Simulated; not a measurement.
# O2, B3LYP: a self-consistent calculation at fixed positions

Program: an electronic-structure code (development build), plane waves with its own PAW datasets. The system is an isolated atom, molecule or cluster in a periodic box.

## Input

Lengths are in Å, energies in eV and positions fractional. Keys for the starting density, mixing and convergence are left out.

```yaml
crystal:
  lattice:
    - [8.710935, 0.0, 0.0]
    - [0.0, 9.74799, 0.0]
    - [0.0, 0.0, 8.417216]
  atoms:
    - { symbol: O, position: [0.510280611, 0.570042086, 0.483303264], spin: -1.0 }
    - { symbol: O, position: [0.489719389, 0.429957914, 0.516696736], spin: 1.0 }
kpoints:
  mp_grid: { grid: [1, 1, 1], shift: [0, 0, 0] }
magnetization:
  spin_polarized: true
scf:
  occupations: { method: gaussian, width: 0.0399 }
hamiltonian:
  pseudopotentials: { kind: paw }
  xc: b3lyp
basis:
  ecutwfc: 420
```

## Result

- Free energy: -1132.7156 eV per cell, -566.3578 eV per atom (its zero depends on the PAW datasets)
- Valence electrons: 12
- k-points at the start of the run: 1
- Spin: collinear
- Total spin moment of the cell: about -2.0 μB

Electrons near each atom are the smooth valence density's integral over a sphere (radii in Å: O 0.95). The spheres may overlap, only waves up to 11 Å⁻¹ are summed, and the values aren't ionic charges. The spin moments are the program's own, from other spheres that don't overlap.

| Atom | Electrons | Spin moment, μB |
|---|---|---|
| O 1 | 5.41 | -0.70 |
| O 2 | 5.41 | -0.70 |

Long-wave Fourier components of the smooth valence density, as its integral over the cell times exp(-iG·r), in electrons:

| h k l | d, Å | Re | Im |
|---|---|---|---|
| 0 1 0 | 9.748 | -10.5 | 0.00 |
| 1 0 0 | 8.711 | -11.4 | 0.00 |
| 0 0 1 | 8.417 | -11.4 | 0.00 |
| 1 1 0 | 6.495 | 9.68 | 0.00 |
| 1 -1 0 | 6.495 | 10.3 | 0.00 |
| 0 1 1 | 6.371 | 10.4 | 0.00 |
| 0 1 -1 | 6.371 | 9.43 | 0.00 |
| 1 0 1 | 6.053 | 10.9 | 0.00 |
| 1 0 -1 | 6.053 | 10.8 | 0.00 |
| 1 1 1 | 5.142 | -9.71 | 0.00 |
| 1 1 -1 | 5.142 | -8.65 | 0.00 |
| 1 -1 1 | 5.142 | -9.35 | 0.00 |
| 1 -1 -1 | 5.142 | -10.2 | 0.00 |
| 0 2 0 | 4.874 | 6.61 | 0.00 |

This state isn't known to be the ground state.
